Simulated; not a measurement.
# Ca2H2Si2, PBEsol with spin-orbit coupling: a self-consistent calculation at fixed positions

Program: an electronic-structure code (development build), plane waves with its own PAW datasets. The cell is a known structure type with other elements put in, then strained and with its atoms displaced. It was generated, and needn't be a real material.

## Input

Lengths are in Å, energies in eV and positions fractional. Keys for the starting density, mixing and convergence are left out.

```yaml
crystal:
  lattice:
    - [3.595642, 0.000599, -0.000635]
    - [0.000599, 3.603563, 4.1e-05]
    - [-0.001395, 9.1e-05, 7.903065]
  atoms:
    - { symbol: Ca, position: [0.966547, 0.537753, 0.165663] }
    - { symbol: Ca, position: [0.542122, 0.006808, 0.837284] }
    - { symbol: H, position: [0.026733, 0.000739, 0.994248] }
    - { symbol: H, position: [0.504768, 0.483893, 0.007488] }
    - { symbol: Si, position: [0.998228, 0.497601, 0.671108] }
    - { symbol: Si, position: [0.49549, 0.980048, 0.330128] }
kpoints:
  mp_grid: { grid: [5, 5, 3], shift: [0.0, 0.5, 0.5] }
magnetization:
  noncollinear: true
  spin_orbit: true
scf:
  occupations: { method: fermi_dirac }
hamiltonian:
  pseudopotentials: { kind: paw_fr }
  xc: pbesol
basis:
  ecutwfc: 420
```

## Result

- Free energy: -4860.5758 eV per cell, -810.0960 eV per atom (its zero depends on the PAW datasets)
- Energy extrapolated to zero smearing: -4860.5251 eV per cell
- Valence electrons: 30
- k-points at the start of the run: 38
- Spin: spinor wavefunctions, with every site's spin moment under 0.01 μB

Electrons near each atom are the smooth valence density's integral over a sphere (radii in Å: Ca 1.40, H 0.66, Si 1.40). The spheres may overlap, only waves up to 11 Å⁻¹ are summed, and the values aren't ionic charges.

| Atom | Electrons |
|---|---|
| Ca 1 | 8.71 |
| Ca 2 | 8.69 |
| H 3 | 0.66 |
| H 4 | 0.66 |
| Si 5 | 2.86 |
| Si 6 | 2.87 |

Long-wave Fourier components of the smooth valence density, as its integral over the cell times exp(-iG·r), in electrons:

| h k l | d, Å | Re | Im |
|---|---|---|---|
| 0 0 1 | 7.903 | 7.98 | -0.08 |
| 0 0 2 | 3.951 | -6.84 | 0.12 |
| 0 1 0 | 3.604 | 0.17 | 1.35 |
| 1 0 0 | 3.596 | 0.08 | 2.93 |
| 0 1 1 | 3.279 | 1.80 | 8.52 |
| 0 1 -1 | 3.279 | -1.45 | -7.66 |
| 1 0 -1 | 3.273 | 0.25 | 9.15 |
| 1 0 1 | 3.272 | -0.36 | -6.43 |
| 0 1 2 | 2.663 | 1.25 | 9.31 |
| 0 1 -2 | 2.663 | -1.03 | -10.5 |
| 1 0 -2 | 2.660 | 0.02 | 8.33 |
| 1 0 2 | 2.659 | -0.43 | -10.8 |
| 0 0 3 | 2.634 | -7.36 | 0.25 |
| 1 1 0 | 2.546 | -8.94 | 1.41 |

This state isn't known to be the ground state.
